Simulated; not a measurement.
# V2F4, r2SCAN: a self-consistent calculation at fixed positions

Program: an electronic-structure code (development build), plane waves with its own PAW datasets. The cell is a known structure type with other elements put in, at an estimated volume. It was generated, and needn't be a real material.

## Input

Lengths are in Å, energies in eV and positions fractional. Keys for the starting density, mixing and convergence are left out.

```yaml
crystal:
  lattice:
    - [4.94670559, 0.0, 0.0]
    - [0.0, 4.94670559, 0.0]
    - [0.0, 0.0, 3.25172521]
  atoms:
    - { symbol: V, position: [0.0, 0.0, 0.0], spin: 3.0 }
    - { symbol: V, position: [0.5, 0.5, 0.5], spin: 3.0 }
    - { symbol: F, position: [0.304, 0.304, 0.0] }
    - { symbol: F, position: [0.696, 0.696, 0.0] }
    - { symbol: F, position: [0.804, 0.196, 0.5] }
    - { symbol: F, position: [0.196, 0.804, 0.5] }
kpoints:
  mp_grid: { grid: [4, 4, 6], shift: [0.5, 0.5, 0.5] }
magnetization:
  spin_polarized: true
scf:
  occupations: { method: fermi_dirac, width: 0.0102 }
hamiltonian:
  pseudopotentials: { kind: paw }
  xc: r2scan
basis:
  ecutwfc: 500
```

## Result

- Free energy: -9079.6743 eV per cell, -1513.2791 eV per atom (its zero depends on the PAW datasets)
- Energy extrapolated to zero smearing: -9079.6743 eV per cell
- Valence electrons: 54
- k-points at the start of the run: 9
- Spin: collinear
- Total spin moment of the cell: about 6.0 μB

Electrons near each atom are the smooth valence density's integral over a sphere (radii in Å: V 1.40, F 0.96). The spheres may overlap, only waves up to 11 Å⁻¹ are summed, and the values aren't ionic charges. The spin moments are the program's own, from other spheres that don't overlap.

| Atom | Electrons | Spin moment, μB |
|---|---|---|
| V 1 | 12.03 | 2.33 |
| V 2 | 12.03 | 2.33 |
| F 3 | 6.76 | 0.03 |
| F 4 | 6.76 | 0.03 |
| F 5 | 6.76 | 0.03 |
| F 6 | 6.76 | 0.03 |

Long-wave Fourier components of the smooth valence density, as its integral over the cell times exp(-iG·r), in electrons:

| h k l | d, Å | Re | Im |
|---|---|---|---|
| 1 1 0 | 3.498 | 20.9 | 0.00 |
| 1 -1 0 | 3.498 | 20.9 | 0.00 |
| 0 1 1 | 2.717 | 8.72 | 0.00 |
| 0 1 -1 | 2.717 | 8.72 | 0.00 |
| 1 0 1 | 2.717 | 8.72 | 0.00 |
| 1 0 -1 | 2.717 | 8.72 | 0.00 |
| 0 2 0 | 2.473 | -0.58 | 0.00 |
| 2 0 0 | 2.473 | -0.58 | 0.00 |
| 1 1 1 | 2.382 | -16.8 | 0.00 |
| 1 1 -1 | 2.382 | -16.8 | 0.00 |
| 1 -1 1 | 2.382 | 16.8 | 0.00 |
| 1 -1 -1 | 2.382 | 16.8 | 0.00 |
| 1 2 0 | 2.212 | 10.5 | 0.00 |
| 1 -2 0 | 2.212 | -10.5 | 0.00 |

This state isn't known to be the ground state.
